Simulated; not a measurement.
# MnNi2O6, a composed functional: a self-consistent calculation at fixed positions

Program: an electronic-structure code (development build), plane waves with its own PAW datasets. The cell is a known structure type with other elements put in, at an estimated volume. It was generated, and needn't be a real material.

## Input

Lengths are in Å, energies in eV and positions fractional. Keys for the starting density, mixing and convergence are left out.

```yaml
crystal:
  lattice:
    - [0.0, 3.48412372, 0.0]
    - [4.59650053, -1.74206186, 0.0]
    - [2.41725508, 0.0, -6.12088396]
  atoms:
    - { symbol: Mn, position: [0.0, 0.0, 0.0] }
    - { symbol: Ni, position: [0.8148, 0.6126, 0.6554] }
    - { symbol: Ni, position: [0.2022, 0.3874, 0.3446] }
    - { symbol: O, position: [0.673, 0.308, 0.89] }
    - { symbol: O, position: [0.365, 0.692, 0.11] }
    - { symbol: O, position: [0.978, 0.93, 0.723] }
    - { symbol: O, position: [0.048, 0.07, 0.277] }
    - { symbol: O, position: [0.708, 0.384, 0.436] }
    - { symbol: O, position: [0.324, 0.616, 0.564] }
kpoints:
  mp_grid: { grid: [6, 4, 3], shift: [0.0, 0.5, 0.0] }
magnetization:
  spin_polarized: false
scf:
  occupations: { method: fermi_dirac }
  lower_state_search: "off"
hamiltonian:
  pseudopotentials: { kind: paw }
  xc:
    exchange: { pbe: { weight: 1.0, kappa: 0.874, mu: 0.2733 } }
    correlation: lyp
total_charge: 2
basis:
  ecutwfc: 420
```

## Result

- Free energy: -19083.1203 eV per cell, -2120.3467 eV per atom (its zero depends on the PAW datasets)
- Energy extrapolated to zero smearing: -19082.9476 eV per cell
- Valence electrons: 85
- k-points at the start of the run: 36
- Spin: not polarised

Electrons near each atom are the smooth valence density's integral over a sphere (radii in Å: Mn 1.40, Ni 1.38, O 0.95). The spheres may overlap, only waves up to 11 Å⁻¹ are summed, and the values aren't ionic charges.

| Atom | Electrons |
|---|---|
| Mn 1 | 14.09 |
| Ni 2 | 19.21 |
| Ni 3 | 19.22 |
| O 4 | 5.51 |
| O 5 | 5.51 |
| O 6 | 5.50 |
| O 7 | 5.50 |
| O 8 | 5.48 |
| O 9 | 5.48 |

Long-wave Fourier components of the smooth valence density, as its integral over the cell times exp(-iG·r), in electrons:

| h k l | d, Å | Re | Im |
|---|---|---|---|
| 0 0 1 | 6.121 | -8.62 | 0.00 |
| 0 1 1 | 4.330 | 10.3 | 0.00 |
| 0 1 0 | 4.275 | -13.0 | 0.00 |
| 1 0 0 | 3.227 | 20.4 | -0.27 |
| 1 -1 0 | 3.227 | 20.4 | -0.27 |
| 0 1 2 | 3.081 | 34.9 | 0.00 |
| 0 0 2 | 3.060 | -0.33 | 0.00 |
| 1 0 1 | 3.033 | -21.2 | 2.05 |
| 1 -1 -1 | 3.033 | -21.2 | 2.05 |
| 0 1 -1 | 3.022 | 38.8 | 0.00 |
| 1 0 -1 | 2.704 | 25.1 | -0.86 |
| 1 -1 1 | 2.704 | 25.1 | -0.86 |
| 1 0 2 | 2.392 | 6.72 | 1.04 |
| 1 -1 -2 | 2.392 | 6.72 | 1.04 |

This state isn't known to be the ground state.
